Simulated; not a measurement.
# Ge2Ru2Eu, r2SCAN: a self-consistent calculation at fixed positions

Program: an electronic-structure code (development build), plane waves with its own PAW datasets. The cell is a known structure type with other elements put in, at an estimated volume. It was generated, and needn't be a real material.

## Input

Lengths are in Å, energies in eV and positions fractional. Keys for the starting density, mixing and convergence are left out.

```yaml
crystal:
  lattice:
    - [0.0, 4.206371, 0.0]
    - [4.206371, 0.0, 0.0]
    - [2.103185, 2.103185, -5.250302]
  atoms:
    - { symbol: Ge, position: [0.38, 0.38, 0.24] }
    - { symbol: Ge, position: [0.62, 0.62, 0.76] }
    - { symbol: Ru, position: [0.75, 0.25, 0.5] }
    - { symbol: Ru, position: [0.25, 0.75, 0.5] }
    - { symbol: Eu, position: [0.0, 0.0, 0.0] }
kpoints:
  mp_grid: { grid: [5, 5, 4], shift: [0.0, 0.0, 0.0] }
magnetization:
  spin_polarized: false
scf:
  occupations: { method: fermi_dirac, width: 0.0831 }
  lower_state_search: standard
hamiltonian:
  pseudopotentials: { kind: paw }
  xc: r2scan
basis:
  ecutwfc: 500
```

## Result

- Free energy: -29163.0416 eV per cell, -5832.6083 eV per atom (its zero depends on the PAW datasets)
- Energy extrapolated to zero smearing: -29162.9648 eV per cell
- Valence electrons: 77
- k-points at the start of the run: 51 (the crystal's symmetry wasn't imposed)
- Spin: not polarised

Electrons near each atom are the smooth valence density's integral over a sphere (radii in Å: Ge 1.40, Ru 1.40, Eu 1.40). The spheres may overlap, only waves up to 11 Å⁻¹ are summed, and the values aren't ionic charges.

| Atom | Electrons |
|---|---|
| Ge 1 | 13.38 |
| Ge 2 | 13.38 |
| Ru 3 | 15.27 |
| Ru 4 | 15.27 |
| Eu 5 | 14.66 |

Long-wave Fourier components of the smooth valence density, as its integral over the cell times exp(-iG·r), in electrons:

| h k l | d, Å | Re | Im |
|---|---|---|---|
| 0 0 1 | 5.250 | -11.9 | 0.00 |
| 0 1 0 | 3.905 | -4.38 | 0.00 |
| 1 0 0 | 3.905 | -4.38 | 0.00 |
| 0 1 1 | 3.905 | -4.38 | 0.00 |
| 1 0 1 | 3.905 | -4.38 | 0.00 |
| 1 -1 0 | 2.974 | 9.58 | 0.00 |
| 1 1 1 | 2.974 | 9.59 | 0.00 |
| 0 1 -1 | 2.691 | 20.2 | 0.00 |
| 1 0 -1 | 2.691 | 20.2 | 0.00 |
| 0 1 2 | 2.691 | 20.2 | 0.00 |
| 1 0 2 | 2.691 | 20.2 | 0.00 |
| 0 0 2 | 2.625 | 7.30 | 0.00 |
| 1 1 0 | 2.588 | 25.9 | 0.00 |
| 1 -1 1 | 2.588 | 26.0 | 0.00 |

This state isn't known to be the ground state.
